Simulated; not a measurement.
# DyCs3B, a composed functional: a self-consistent calculation at fixed positions

Program: an electronic-structure code (development build), plane waves with its own PAW datasets. The cell is a known structure type with other elements put in, at an estimated volume. It was generated, and needn't be a real material.

## Input

Lengths are in Å, energies in eV and positions fractional. Keys for the starting density, mixing and convergence are left out.

```yaml
crystal:
  lattice:
    - [5.404815, 0.0, 0.0]
    - [0.0, 5.404815, 0.0]
    - [0.0, 0.0, 5.404815]
  atoms:
    - { symbol: Dy, position: [0.0, 0.0, 0.0] }
    - { symbol: Cs, position: [0.0, 0.5, 0.5] }
    - { symbol: Cs, position: [0.5, 0.0, 0.5] }
    - { symbol: Cs, position: [0.5, 0.5, 0.0] }
    - { symbol: B, position: [0.5, 0.5, 0.5] }
kpoints:
  mp_grid: { grid: [4, 4, 4], shift: [0.5, 0.5, 0.5] }
magnetization:
  spin_polarized: false
scf:
  occupations: { method: fermi_dirac }
  lower_state_search: "off"
hamiltonian:
  pseudopotentials: { kind: paw }
  xc: { exchange: { b88: 0.71, rpw86: 0.29 }, correlation: lda }
basis:
  ecutwfc: 420
```

## Result

- Free energy: -28170.5971 eV per cell, -5634.1194 eV per atom (its zero depends on the PAW datasets)
- Energy extrapolated to zero smearing: -28170.2222 eV per cell
- Valence electrons: 50
- k-points at the start of the run: 4
- Spin: not polarised

Electrons near each atom are the smooth valence density's integral over a sphere (radii in Å: Dy 1.40, Cs 1.40, B 1.15). The spheres may overlap, only waves up to 11 Å⁻¹ are summed, and the values aren't ionic charges.

| Atom | Electrons |
|---|---|
| Dy 1 | 17.99 |
| Cs 2 | 6.82 |
| Cs 3 | 6.82 |
| Cs 4 | 6.82 |
| B 5 | 2.64 |

Long-wave Fourier components of the smooth valence density, as its integral over the cell times exp(-iG·r), in electrons:

| h k l | d, Å | Re | Im |
|---|---|---|---|
| 0 0 1 | 5.405 | 8.09 | 0.00 |
| 0 1 0 | 5.405 | 8.09 | 0.00 |
| 1 0 0 | 5.405 | 8.09 | 0.00 |
| 0 1 1 | 3.822 | 12.4 | 0.00 |
| 0 1 -1 | 3.822 | 12.4 | 0.00 |
| 1 0 1 | 3.822 | 12.4 | 0.00 |
| 1 0 -1 | 3.822 | 12.4 | 0.00 |
| 1 1 0 | 3.822 | 12.4 | 0.00 |
| 1 -1 0 | 3.822 | 12.4 | 0.00 |
| 1 1 1 | 3.120 | 21.1 | 0.00 |
| 1 1 -1 | 3.120 | 21.1 | 0.00 |
| 1 -1 1 | 3.120 | 21.1 | 0.00 |
| 1 -1 -1 | 3.120 | 21.1 | 0.00 |
| 0 0 2 | 2.702 | 20.2 | 0.00 |

A later search on this cell and these settings reached a state 9.0 meV per atom lower, so the state above isn't the ground state.
